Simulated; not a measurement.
# FO5Ba2YGa, a composed functional: a self-consistent calculation at fixed positions

Program: an electronic-structure code (development build), plane waves with its own PAW datasets. The cell is a crystal's, with a point defect. It was generated, and needn't be a real material.

## Input

Lengths are in Å, energies in eV and positions fractional. Keys for the starting density, mixing and convergence are left out.

```yaml
crystal:
  lattice:
    - [-0.093082, 4.454233, 4.22129]
    - [3.900188, 0.044294, 4.083914]
    - [4.065043, 4.481712, -0.120561]
  atoms:
    - { symbol: F, position: [0.732129, 0.278747, 0.249966] }
    - { symbol: O, position: [0.236121, 0.736782, 0.283764] }
    - { symbol: O, position: [0.253788, 0.751193, 0.732538] }
    - { symbol: O, position: [0.731693, 0.26639, 0.738799] }
    - { symbol: O, position: [0.280968, 0.26261, 0.715131] }
    - { symbol: O, position: [0.735795, 0.743585, 0.27462] }
    - { symbol: Ba, position: [0.241188, 0.253579, 0.241315] }
    - { symbol: Ba, position: [0.751283, 0.758784, 0.752066] }
    - { symbol: "Y", position: [0.000841, 0.02204, 0.977873] }
    - { symbol: Ga, position: [0.509044, 0.487956, 0.497584] }
kpoints:
  mp_grid: { grid: [4, 4, 4], shift: [0.5, 0.0, 0.0] }
magnetization:
  spin_polarized: false
scf:
  occupations: { method: fermi_dirac }
  lower_state_search: "off"
hamiltonian:
  pseudopotentials: { kind: paw }
  xc: { exchange: r2scan, correlation: pbe }
total_charge: -1
basis:
  ecutwfc: 500
```

## Result

- Free energy: -23233.5273 eV per cell, -2323.3527 eV per atom (its zero depends on the PAW datasets)
- Energy extrapolated to zero smearing: -23233.5273 eV per cell
- Valence electrons: 82
- k-points at the start of the run: 32
- Spin: not polarised

Electrons near each atom are the smooth valence density's integral over a sphere (radii in Å: F 0.96, O 0.95, Ba 1.40, Y 1.40, Ga 1.40). The spheres may overlap, only waves up to 11 Å⁻¹ are summed, and the values aren't ionic charges.

| Atom | Electrons |
|---|---|
| F 1 | 6.86 |
| O 2 | 5.68 |
| O 3 | 5.77 |
| O 4 | 5.73 |
| O 5 | 5.76 |
| O 6 | 5.71 |
| Ba 7 | 7.40 |
| Ba 8 | 7.40 |
| Y 9 | 9.25 |
| Ga 10 | 12.89 |

Long-wave Fourier components of the smooth valence density, as its integral over the cell times exp(-iG·r), in electrons:

| h k l | d, Å | Re | Im |
|---|---|---|---|
| 0 0 1 | 4.999 | -6.92 | 0.18 |
| 1 0 0 | 4.955 | -5.16 | 1.31 |
| 1 1 1 | 4.796 | -5.75 | -1.13 |
| 0 1 0 | 4.731 | -5.66 | -2.39 |
| 1 0 1 | 4.445 | 18.2 | 0.66 |
| 1 1 0 | 4.207 | 18.2 | 0.50 |
| 0 1 1 | 4.023 | 16.5 | 0.97 |
| 2 1 1 | 3.063 | 13.2 | 0.19 |
| 0 1 -1 | 3.048 | 13.2 | -2.98 |
| 1 1 2 | 3.009 | 11.0 | 1.24 |
| 1 0 -1 | 3.003 | 11.3 | 0.93 |
| 1 -1 0 | 2.958 | 10.9 | -2.90 |
| 1 2 1 | 2.821 | 10.0 | 1.65 |
| 1 0 2 | 2.668 | -4.26 | 0.32 |

This state isn't known to be the ground state.
